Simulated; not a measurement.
# FeO3Ba, r2SCAN +U: a self-consistent calculation at fixed positions

Program: an electronic-structure code (development build), plane waves with its own PAW datasets. The cell is strained, with displaced atoms. It was generated, and needn't be a real material.

## Input

Lengths are in Å, energies in eV and positions fractional. Keys for the starting density, mixing and convergence are left out.

```yaml
crystal:
  lattice:
    - [4.036266, 0.034677, 0.026141]
    - [0.034677, 4.166466, 0.130473]
    - [0.026141, 0.130473, 4.094809]
  atoms:
    - { symbol: Fe, position: [0.472427, 0.499511, 0.492308] }
    - { symbol: O, position: [0.491067, 0.534295, 0.008261] }
    - { symbol: O, position: [0.004647, 0.513629, 0.516902] }
    - { symbol: O, position: [0.504815, 0.989388, 0.503124] }
    - { symbol: Ba, position: [0.006504, 0.003418, 0.989366] }
kpoints:
  mp_grid: { grid: [5, 4, 5], shift: [0.5, 0.5, 0.0] }
magnetization:
  spin_polarized: true
scf:
  occupations: { method: cold, width: 0.1431 }
hamiltonian:
  pseudopotentials: { kind: paw }
  xc: r2scan
  hubbard:
    projectors: all-electron-ortho-atomic
    sites: [{ species: Fe, l: d, u_eff: 6.03 }]
basis:
  ecutwfc: 500
```

## Result

- Free energy: -12156.0060 eV per cell, -2431.2012 eV per atom (its zero depends on the PAW datasets)
- Energy extrapolated to zero smearing: -12156.0095 eV per cell
- Valence electrons: 44
- k-points at the start of the run: 50
- Spin: collinear
- Total spin moment of the cell: about 4.0 μB

Electrons near each atom are the smooth valence density's integral over a sphere (radii in Å: Fe 1.40, O 0.95, Ba 1.40). The spheres may overlap, only waves up to 11 Å⁻¹ are summed, and the values aren't ionic charges. The spin moments are the program's own, from other spheres that don't overlap.

| Atom | Electrons | Spin moment, μB |
|---|---|---|
| Fe 1 | 15.51 | 3.89 |
| O 2 | 5.63 | -0.10 |
| O 3 | 5.66 | -0.03 |
| O 4 | 5.62 | -0.16 |
| Ba 5 | 7.38 | 0.00 |

Eigenvalues of the Hubbard occupation matrices (spin up; spin down):

- Fe 1 3d: 0.95 0.97 0.99 1.00 1.00; 0.08 0.10 0.11 0.21 0.24

Long-wave Fourier components of the smooth valence density, as its integral over the cell times exp(-iG·r), in electrons:

| h k l | d, Å | Re | Im |
|---|---|---|---|
| 0 1 0 | 4.160 | -12.4 | 1.78 |
| 0 0 1 | 4.088 | -12.5 | 0.12 |
| 1 0 0 | 4.036 | -12.3 | -2.70 |
| 0 1 1 | 3.012 | 10.0 | 0.86 |
| 1 1 0 | 2.920 | 9.45 | 1.37 |
| 1 0 1 | 2.890 | 9.32 | 2.86 |
| 1 -1 0 | 2.873 | 9.19 | 3.15 |
| 1 0 -1 | 2.855 | 9.36 | 0.15 |
| 0 1 -1 | 2.828 | 9.37 | -0.34 |
| 1 1 1 | 2.438 | 3.91 | -3.77 |
| 1 -1 -1 | 2.390 | 3.45 | 0.17 |
| 1 1 -1 | 2.319 | 3.37 | -1.66 |
| 1 -1 1 | 2.313 | 3.41 | -1.79 |
| 0 2 0 | 2.080 | 18.9 | -1.42 |

This state isn't known to be the ground state.
